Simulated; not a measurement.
# Y2Ge2K2S8, a composed functional: a self-consistent calculation at fixed positions

Program: an electronic-structure code (development build), plane waves with its own PAW datasets. The cell is a known structure type with other elements put in, at an estimated volume, with no exact symmetry. It was generated, and needn't be a real material.

## Input

Lengths are in Å, energies in eV and positions fractional. Keys for the starting density, mixing and convergence are left out.

```yaml
crystal:
  lattice:
    - [6.3319801, 0.15725421, 0.05534243]
    - [0.16246487, 6.6084841, 0.06206889]
    - [-2.56086889, 0.01117127, 8.28483219]
  atoms:
    - { symbol: "Y", position: [0.229878, 0.467421, 0.551336] }
    - { symbol: "Y", position: [0.77854, 0.983938, 0.450259] }
    - { symbol: Ge, position: [0.784646, 0.521617, 0.681372] }
    - { symbol: Ge, position: [0.213297, 0.014991, 0.326123] }
    - { symbol: K, position: [0.276467, 0.504761, 0.069947] }
    - { symbol: K, position: [0.730307, 0.002093, 0.927598] }
    - { symbol: S, position: [0.5876, 0.516117, 0.844145] }
    - { symbol: S, position: [0.414027, 0.027667, 0.1495] }
    - { symbol: S, position: [0.033792, 0.759396, 0.715521] }
    - { symbol: S, position: [0.978893, 0.25624, 0.279895] }
    - { symbol: S, position: [0.998998, 0.235954, 0.708323] }
    - { symbol: S, position: [0.017856, 0.741599, 0.298462] }
    - { symbol: S, position: [0.557508, 0.581354, 0.42348] }
    - { symbol: S, position: [0.435352, 0.067061, 0.574319] }
kpoints:
  mp_grid: { grid: [3, 3, 2], shift: [0.0, 0.0, 0.0] }
magnetization:
  spin_polarized: false
scf:
  occupations: { method: cold, width: 0.1566 }
  lower_state_search: "off"
hamiltonian:
  pseudopotentials: { kind: paw }
  xc: { exchange: { pbe: 0.7, rpw86: 0.3 }, correlation: vwn5 }
basis:
  ecutwfc: 420
```

## Result

- Free energy: -27021.5479 eV per cell, -1930.1106 eV per atom (its zero depends on the PAW datasets)
- Energy extrapolated to zero smearing: -27021.5479 eV per cell
- Valence electrons: 116
- k-points at the start of the run: 10
- Spin: not polarised

Electrons near each atom are the smooth valence density's integral over a sphere (radii in Å: Y 1.40, Ge 1.40, K 1.40, S 1.32). The spheres may overlap, only waves up to 11 Å⁻¹ are summed, and the values aren't ionic charges.

| Atom | Electrons |
|---|---|
| Y 1 | 8.79 |
| Y 2 | 8.79 |
| Ge 3 | 13.43 |
| Ge 4 | 13.57 |
| K 5 | 7.83 |
| K 6 | 7.82 |
| S 7 | 5.46 |
| S 8 | 5.37 |
| S 9 | 5.45 |
| S 10 | 5.57 |
| S 11 | 5.46 |
| S 12 | 5.49 |
| S 13 | 5.41 |
| S 14 | 5.48 |

Long-wave Fourier components of the smooth valence density, as the integral over the cell of the density times exp(-iG·r), in electrons:

| h k l | d, Å | Re | Im |
|---|---|---|---|
| 0 0 1 | 8.306 | -23.8 | 0.55 |
| 0 1 0 | 6.602 | 0.66 | -0.23 |
| 1 0 0 | 6.060 | 7.86 | -1.08 |
| 1 0 -1 | 5.744 | 15.8 | 0.94 |
| 0 1 1 | 5.214 | -1.70 | -23.1 |
| 0 1 -1 | 5.123 | 0.10 | 22.7 |
| 1 1 0 | 4.586 | -3.65 | -2.03 |
| 1 1 -1 | 4.416 | 4.56 | 11.0 |
| 1 -1 0 | 4.352 | 5.49 | -1.83 |
| 1 0 1 | 4.338 | -29.3 | 0.76 |
| 1 -1 -1 | 4.255 | -5.71 | 9.28 |
| 0 0 2 | 4.153 | -6.61 | 0.65 |
| 1 0 -2 | 4.004 | -10.7 | -1.36 |
| 1 1 1 | 3.706 | 2.33 | 4.74 |

This state isn't known to be the ground state.
